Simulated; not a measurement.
# Li4H4Ir, PBE: a self-consistent calculation at fixed positions

Program: an electronic-structure code (development build), plane waves with its own PAW datasets. The cell is a known structure type with other elements put in, then strained and with its atoms displaced. It was generated, and needn't be a real material.

## Input

Lengths are in Å, energies in eV and positions fractional. Keys for the starting density, mixing and convergence are left out.

```yaml
crystal:
  lattice:
    - [-0.072062, -0.002824, 4.191138]
    - [3.293323, -3.342819, 2.042222]
    - [3.300081, 3.277514, -2.153268]
  atoms:
    - { symbol: Li, position: [0.263224, 0.183808, 0.636045] }
    - { symbol: Li, position: [0.44419, 0.366314, 0.139791] }
    - { symbol: Li, position: [0.822762, 0.811694, 0.364704] }
    - { symbol: Li, position: [0.577353, 0.617388, 0.818124] }
    - { symbol: H, position: [0.291107, 0.773706, 0.359494] }
    - { symbol: H, position: [0.041519, 0.673016, 0.783881] }
    - { symbol: H, position: [0.695341, 0.135153, 0.623159] }
    - { symbol: H, position: [0.016383, 0.3431, 0.240598] }
    - { symbol: Ir, position: [0.949475, 0.9873, 0.961722] }
kpoints:
  mp_grid: { grid: [5, 4, 4], shift: [0.0, 0.0, 0.5] }
magnetization:
  spin_polarized: false
scf:
  occupations: { method: fermi_dirac, width: 0.1134 }
  lower_state_search: "off"
hamiltonian:
  pseudopotentials: { kind: paw }
  xc: pbe
basis:
  ecutwfc: 420
```

## Result

- Free energy: -12819.6894 eV per cell, -1424.4099 eV per atom (its zero depends on the PAW datasets)
- Energy extrapolated to zero smearing: -12819.6527 eV per cell
- Valence electrons: 33
- k-points at the start of the run: 40
- Spin: not polarised

Electrons near each atom are the smooth valence density's integral over a sphere (radii in Å: Li 1.40, H 0.66, Ir 1.40). The spheres may overlap, only waves up to 11 Å⁻¹ are summed, and the values aren't ionic charges.

| Atom | Electrons |
|---|---|
| Li 1 | 2.92 |
| Li 2 | 2.74 |
| Li 3 | 2.80 |
| Li 4 | 2.72 |
| H 5 | 0.61 |
| H 6 | 0.69 |
| H 7 | 0.70 |
| H 8 | 0.60 |
| Ir 9 | 15.96 |

Long-wave Fourier components of the smooth valence density, as its integral over the cell times exp(-iG·r), in electrons:

| h k l | d, Å | Re | Im |
|---|---|---|---|
| 0 1 0 | 4.716 | 12.1 | 1.21 |
| 0 0 1 | 4.623 | 11.7 | 3.50 |
| 1 0 -1 | 3.591 | 9.03 | 2.02 |
| 1 1 -1 | 3.542 | 10.6 | 1.85 |
| 1 0 0 | 3.537 | 8.88 | 3.36 |
| 1 1 0 | 3.482 | 8.94 | 5.77 |
| 0 1 -1 | 3.308 | 7.71 | -2.29 |
| 0 1 1 | 3.295 | 7.48 | 3.19 |
| 1 -1 -1 | 2.459 | 7.56 | -0.19 |
| 1 -1 0 | 2.444 | 11.9 | 0.90 |
| 1 0 -2 | 2.435 | 10.8 | -2.89 |
| 1 1 -2 | 2.422 | 6.44 | -0.56 |
| 1 2 -1 | 2.413 | 11.9 | 0.34 |
| 1 2 0 | 2.391 | 5.53 | 4.97 |

This state isn't known to be the ground state.
